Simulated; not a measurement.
# TlAlF4, r2SCAN: a self-consistent calculation at fixed positions

Program: an electronic-structure code (development build), plane waves with its own PAW datasets. The cell is strained, with displaced atoms. It was generated, and needn't be a real material.

## Input

Lengths are in Å, energies in eV and positions fractional. Keys for the starting density, mixing and convergence are left out.

```yaml
crystal:
  lattice:
    - [3.482988, -0.004379, 0.007065]
    - [-0.004379, 3.499347, 0.018343]
    - [0.012467, 0.032367, 6.19726]
  atoms:
    - { symbol: Tl, position: [0.004961, 0.939999, 0.941064] }
    - { symbol: Al, position: [0.54587, 0.504986, 0.52124] }
    - { symbol: F, position: [0.475004, 0.034408, 0.52198] }
    - { symbol: F, position: [0.955064, 0.513568, 0.511376] }
    - { symbol: F, position: [0.461597, 0.499825, 0.201227] }
    - { symbol: F, position: [0.448691, 0.499129, 0.772182] }
kpoints:
  mp_grid: { grid: [5, 5, 3], shift: [0.5, 0.5, 0.5] }
magnetization:
  spin_polarized: false
scf:
  occupations: { method: fermi_dirac }
  lower_state_search: "off"
hamiltonian:
  pseudopotentials: { kind: paw }
  xc: r2scan
basis:
  ecutwfc: 500
```

## Result

- Free energy: -15242.9093 eV per cell, -2540.4849 eV per atom (its zero depends on the PAW datasets)
- Energy extrapolated to zero smearing: -15242.9093 eV per cell
- Valence electrons: 44
- k-points at the start of the run: 38
- Spin: not polarised

Electrons near each atom are the smooth valence density's integral over a sphere (radii in Å: Tl 1.40, Al 1.40, F 0.96). The spheres may overlap, only waves up to 11 Å⁻¹ are summed, and the values aren't ionic charges.

| Atom | Electrons |
|---|---|
| Tl 1 | 11.18 |
| Al 2 | 7.38 |
| F 3 | 6.90 |
| F 4 | 6.97 |
| F 5 | 6.72 |
| F 6 | 6.90 |

Long-wave Fourier components of the smooth valence density, as the integral over the cell of the density times exp(-iG·r), in electrons:

| h k l | d, Å | Re | Im |
|---|---|---|---|
| 0 0 1 | 6.197 | -1.95 | 5.74 |
| 0 1 0 | 3.499 | -5.23 | 2.09 |
| 1 0 0 | 3.483 | -4.23 | -2.51 |
| 0 0 2 | 3.099 | 6.63 | 0.64 |
| 0 1 1 | 3.061 | 3.51 | 5.61 |
| 1 0 1 | 3.042 | 5.22 | 0.37 |
| 0 1 -1 | 3.033 | 5.01 | 0.62 |
| 1 0 -1 | 3.031 | 4.15 | -3.72 |
| 1 -1 0 | 2.472 | 5.44 | -3.15 |
| 1 1 0 | 2.465 | 4.94 | 3.84 |
| 0 1 2 | 2.332 | 10.1 | 4.87 |
| 1 0 2 | 2.320 | 11.5 | 8.40 |
| 1 0 -2 | 2.310 | 11.7 | -2.51 |
| 0 1 -2 | 2.308 | 12.9 | -3.26 |

This state isn't known to be the ground state.
